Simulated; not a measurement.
# LiAg2In, r2SCAN: a self-consistent calculation at fixed positions

Program: an electronic-structure code (development build), plane waves with its own PAW datasets. The cell is a known structure type with other elements put in, at an estimated volume, with no exact symmetry. It was generated, and needn't be a real material.

## Input

Lengths are in Å, energies in eV and positions fractional. Keys for the starting density, mixing and convergence are left out.

```yaml
crystal:
  lattice:
    - [-0.02663369, 3.33905492, 3.37765245]
    - [3.19510965, 0.09793083, 3.25308793]
    - [3.22835449, 3.24773524, 0.06468599]
  atoms:
    - { symbol: Li, position: [0.066866, 0.992493, 0.990422] }
    - { symbol: Ag, position: [0.339906, 0.186358, 0.24823] }
    - { symbol: Ag, position: [0.790772, 0.798707, 0.658273] }
    - { symbol: In, position: [0.467006, 0.573954, 0.542457] }
kpoints:
  mp_grid: { grid: [5, 5, 5], shift: [0.5, 0.5, 0.5] }
magnetization:
  spin_polarized: false
scf:
  occupations: { method: fermi_dirac, width: 0.0372 }
  lower_state_search: "off"
hamiltonian:
  pseudopotentials: { kind: paw }
  xc: r2scan
basis:
  ecutwfc: 500
```

## Result

- Free energy: -21024.1536 eV per cell, -5256.0384 eV per atom (its zero depends on the PAW datasets)
- Energy extrapolated to zero smearing: -21024.1497 eV per cell
- Valence electrons: 54
- k-points at the start of the run: 63
- Spin: not polarised

Electrons near each atom are the smooth valence density's integral over a sphere (radii in Å: Li 1.40, Ag 1.40, In 1.40). The spheres may overlap, only waves up to 11 Å⁻¹ are summed, and the values aren't ionic charges.

| Atom | Electrons |
|---|---|
| Li 1 | 2.85 |
| Ag 2 | 18.35 |
| Ag 3 | 18.21 |
| In 4 | 11.85 |

Long-wave Fourier components of the smooth valence density, as the integral over the cell of the density times exp(-iG·r), in electrons:

| h k l | d, Å | Re | Im |
|---|---|---|---|
| 1 0 0 | 3.845 | -11.1 | -0.93 |
| 1 1 1 | 3.804 | -3.38 | 3.71 |
| 0 0 1 | 3.705 | -14.2 | 0.13 |
| 0 1 0 | 3.655 | 4.11 | 4.52 |
| 1 1 0 | 3.279 | -14.9 | 6.57 |
| 1 0 1 | 3.240 | -14.1 | 1.64 |
| 0 1 1 | 3.225 | -17.1 | -14.1 |
| 2 1 1 | 2.374 | 24.5 | -12.1 |
| 1 0 -1 | 2.321 | 21.6 | -10.9 |
| 1 1 2 | 2.289 | 23.4 | -0.34 |
| 1 -1 0 | 2.283 | 21.2 | -4.80 |
| 1 2 1 | 2.278 | 23.5 | -5.51 |
| 0 1 -1 | 2.241 | 21.9 | -4.87 |
| 2 1 0 | 2.014 | -4.28 | -0.29 |

This state isn't known to be the ground state.
